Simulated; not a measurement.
# Ni2F4, HSE06: a self-consistent calculation at fixed positions

Program: an electronic-structure code (development build), plane waves with its own PAW datasets. The cell is a known structure type with other elements put in, then strained and with its atoms displaced. It was generated, and needn't be a real material.

## Input

Lengths are in Å, energies in eV and positions fractional. Keys for the starting density, mixing and convergence are left out.

```yaml
crystal:
  lattice:
    - [3.253842, -0.014281, -0.112658]
    - [-0.019719, 4.484779, 0.005742]
    - [0.373273, 0.003445, 4.065372]
  atoms:
    - { symbol: Ni, position: [0.972811, 0.02745, 0.946649], spin: 2.0 }
    - { symbol: Ni, position: [0.559705, 0.515708, 0.524766], spin: 2.0 }
    - { symbol: F, position: [0.980803, 0.311416, 0.35303], spin: 0.0 }
    - { symbol: F, position: [0.503306, 0.79985, 0.211886], spin: 0.0 }
    - { symbol: F, position: [0.110868, 0.748826, 0.671785], spin: 0.0 }
    - { symbol: F, position: [0.476251, 0.224193, 0.824073], spin: 0.0 }
kpoints:
  mp_grid: { grid: [3, 2, 3], shift: [0, 0, 0] }
magnetization:
  spin_polarized: true
scf:
  occupations: { method: gaussian, width: 0.0524 }
  lower_state_search: full
hamiltonian:
  pseudopotentials: { kind: paw }
  xc: hse06
basis:
  ecutwfc: 420
```

## Result

The hybrid ran on the mesh above. Its free energy and density were then corrected to a 6×4×5 mesh, by adding the change that a PBE run showed between the two meshes.

- Free energy: -14908.9588 eV per cell, -2484.8265 eV per atom (its zero depends on the PAW datasets)
- Valence electrons: 64
- k-points at the start of the run: 10
- Spin: collinear
- Total spin moment of the cell: about 0.0 μB

Electrons near each atom are the smooth valence density's integral over a sphere (radii in Å: Ni 1.38, F 0.96). The spheres may overlap, only waves up to 11 Å⁻¹ are summed, and the values aren't ionic charges. The spin moments are the program's own, from other spheres that don't overlap.

| Atom | Electrons | Spin moment, μB |
|---|---|---|
| Ni 1 | 18.09 | -1.65 |
| Ni 2 | 18.64 | 1.66 |
| F 3 | 6.85 | 0.04 |
| F 4 | 6.81 | -0.01 |
| F 5 | 6.90 | 0.01 |
| F 6 | 6.88 | -0.03 |

Long-wave Fourier components of the smooth valence density, as its integral over the cell times exp(-iG·r), in electrons:

| h k l | d, Å | Re | Im |
|---|---|---|---|
| 0 1 0 | 4.485 | 0.37 | -0.84 |
| 0 0 1 | 4.076 | -3.09 | 7.21 |
| 1 0 0 | 3.250 | -0.56 | 3.75 |
| 0 1 1 | 3.020 | 29.3 | -1.12 |
| 0 1 -1 | 3.013 | 26.1 | -7.22 |
| 1 -1 0 | 2.643 | 16.7 | 1.18 |
| 1 1 0 | 2.621 | 22.4 | -6.72 |
| 1 0 1 | 2.615 | 17.6 | 0.43 |
| 1 0 -1 | 2.474 | 11.9 | -3.71 |
| 1 -1 1 | 2.265 | 15.4 | 10.7 |
| 1 1 1 | 2.253 | -14.6 | 16.2 |
| 0 2 0 | 2.242 | 6.39 | -1.86 |
| 1 -1 -1 | 2.173 | -11.6 | -0.61 |
| 1 1 -1 | 2.159 | 12.4 | -1.90 |

This state isn't known to be the ground state.
